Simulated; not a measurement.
# Ce4Sb4Au4, a composed functional: a self-consistent calculation at fixed positions

Program: an electronic-structure code (development build), plane waves with its own PAW datasets. The cell is strained, with displaced atoms. It was generated, and needn't be a real material.

## Input

Lengths are in Å, energies in eV and positions fractional. Keys for the starting density, mixing and convergence are left out.

```yaml
crystal:
  lattice:
    - [4.62344, -0.031819, 0.024492]
    - [-2.339271, 3.975324, -0.005726]
    - [0.088301, 0.027143, 16.700105]
  atoms:
    - { symbol: Ce, position: [0.001943, 0.984952, 0.002266] }
    - { symbol: Ce, position: [0.017107, 0.018924, 0.481581] }
    - { symbol: Sb, position: [0.314259, 0.630825, 0.110805] }
    - { symbol: Sb, position: [0.646725, 0.309284, 0.61378] }
    - { symbol: Sb, position: [0.365851, 0.696684, 0.369832] }
    - { symbol: Sb, position: [0.681147, 0.375803, 0.881165] }
    - { symbol: Au, position: [0.65994, 0.315593, 0.175253] }
    - { symbol: Au, position: [0.323561, 0.631557, 0.665592] }
    - { symbol: Au, position: [0.68134, 0.369525, 0.335782] }
    - { symbol: Au, position: [0.392442, 0.694169, 0.851385] }
    - { symbol: Ce, position: [0.009583, 0.020263, 0.262552] }
    - { symbol: Ce, position: [0.005449, 0.014523, 0.748705] }
kpoints:
  mp_grid: { grid: [5, 5, 1], shift: [0.0, 0.5, 0.0] }
magnetization:
  spin_polarized: false
scf:
  occupations: { method: fermi_dirac }
  lower_state_search: "off"
hamiltonian:
  pseudopotentials: { kind: paw }
  xc: { exchange: b88, correlation: pbe }
basis:
  ecutwfc: 420
```

## Result

- Free energy: -105194.1064 eV per cell, -8766.1755 eV per atom (its zero depends on the PAW datasets)
- Energy extrapolated to zero smearing: -105193.5795 eV per cell
- Valence electrons: 184
- k-points at the start of the run: 13
- Spin: not polarised

Electrons near each atom are the smooth valence density's integral over a sphere (radii in Å: Ce 1.40, Sb 1.40, Au 1.40). The spheres may overlap, only waves up to 11 Å⁻¹ are summed, and the values aren't ionic charges.

| Atom | Electrons |
|---|---|
| Ce 1 | 9.29 |
| Ce 2 | 9.28 |
| Sb 3 | 13.20 |
| Sb 4 | 13.19 |
| Sb 5 | 13.38 |
| Sb 6 | 13.33 |
| Au 7 | 17.97 |
| Au 8 | 17.99 |
| Au 9 | 18.15 |
| Au 10 | 18.02 |
| Ce 11 | 9.47 |
| Ce 12 | 9.36 |

Long-wave Fourier components of the smooth valence density, as its integral over the cell times exp(-iG·r), in electrons:

| h k l | d, Å | Re | Im |
|---|---|---|---|
| 0 0 1 | 16.699 | 0.51 | -3.56 |
| 0 0 2 | 8.350 | -28.4 | 6.60 |
| 0 0 3 | 5.566 | 6.49 | 5.56 |
| 0 0 4 | 4.175 | -48.2 | 0.14 |
| 1 -1 0 | 4.017 | -15.4 | 2.02 |
| 1 0 0 | 3.968 | -27.2 | 2.27 |
| 0 1 0 | 3.959 | -26.2 | -0.73 |
| 1 -1 1 | 3.912 | -17.6 | 5.73 |
| 1 -1 -1 | 3.899 | 18.1 | -0.75 |
| 1 0 1 | 3.870 | 14.0 | -3.49 |
| 0 1 1 | 3.855 | -18.2 | 4.43 |
| 1 0 -1 | 3.852 | -16.0 | 1.93 |
| 0 1 -1 | 3.849 | 14.2 | 4.79 |
| 1 -1 2 | 3.630 | 10.7 | 5.10 |

This state isn't known to be the ground state.
